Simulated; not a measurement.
# ZnWGa6Sr2, r2SCAN: a self-consistent calculation at fixed positions

Program: an electronic-structure code (development build), plane waves with its own PAW datasets. The cell is a known structure type with other elements put in, at an estimated volume. It was generated, and needn't be a real material.

## Input

Lengths are in Å, energies in eV and positions fractional. Keys for the starting density, mixing and convergence are left out.

```yaml
crystal:
  lattice:
    - [0.0, 4.425852, 4.425852]
    - [4.425852, 0.0, 4.425852]
    - [4.425852, 4.425852, 0.0]
  atoms:
    - { symbol: Zn, position: [0.5, 0.5, 0.5] }
    - { symbol: W, position: [0.0, 0.0, 0.0] }
    - { symbol: Ga, position: [0.725, 0.275, 0.275] }
    - { symbol: Ga, position: [0.275, 0.725, 0.275] }
    - { symbol: Ga, position: [0.275, 0.725, 0.725] }
    - { symbol: Ga, position: [0.725, 0.275, 0.725] }
    - { symbol: Ga, position: [0.275, 0.275, 0.725] }
    - { symbol: Ga, position: [0.725, 0.725, 0.275] }
    - { symbol: Sr, position: [0.25, 0.25, 0.25] }
    - { symbol: Sr, position: [0.75, 0.75, 0.75] }
kpoints:
  mp_grid: { grid: [4, 4, 4], shift: [0.0, 0.0, 0.0] }
magnetization:
  spin_polarized: false
scf:
  occupations: { method: fermi_dirac, width: 0.0505 }
  lower_state_search: "off"
hamiltonian:
  pseudopotentials: { kind: paw }
  xc: r2scan
basis:
  ecutwfc: 500
```

## Result

- Free energy: -43568.7514 eV per cell, -4356.8751 eV per atom (its zero depends on the PAW datasets)
- Energy extrapolated to zero smearing: -43568.7382 eV per cell
- Valence electrons: 124
- k-points at the start of the run: 8
- Spin: not polarised

Electrons near each atom are the smooth valence density's integral over a sphere (radii in Å: Zn 1.40, W 1.40, Ga 1.40, Sr 1.40). The spheres may overlap, only waves up to 11 Å⁻¹ are summed, and the values aren't ionic charges.

| Atom | Electrons |
|---|---|
| Zn 1 | 13.99 |
| W 2 | 12.76 |
| Ga 3 | 12.64 |
| Ga 4 | 12.64 |
| Ga 5 | 12.64 |
| Ga 6 | 12.64 |
| Ga 7 | 12.64 |
| Ga 8 | 12.64 |
| Sr 9 | 8.24 |
| Sr 10 | 8.24 |

Long-wave Fourier components of the smooth valence density, as its integral over the cell times exp(-iG·r), in electrons:

| h k l | d, Å | Re | Im |
|---|---|---|---|
| 0 0 1 | 5.111 | -9.83 | 0.00 |
| 0 1 0 | 5.111 | -9.83 | 0.00 |
| 1 0 0 | 5.111 | -9.83 | 0.00 |
| 1 1 1 | 5.111 | -9.83 | 0.00 |
| 0 1 1 | 4.426 | 29.6 | 0.00 |
| 1 0 1 | 4.426 | 29.6 | 0.00 |
| 1 1 0 | 4.426 | 29.6 | 0.00 |
| 1 2 1 | 3.130 | 9.24 | 0.00 |
| 2 1 1 | 3.130 | 9.24 | 0.00 |
| 0 1 -1 | 3.130 | 9.24 | 0.00 |
| 1 0 -1 | 3.130 | 9.24 | 0.00 |
| 1 1 2 | 3.130 | 9.24 | 0.00 |
| 1 -1 0 | 3.130 | 9.24 | 0.00 |
| 0 1 2 | 2.669 | 0.75 | 0.00 |

This state isn't known to be the ground state.
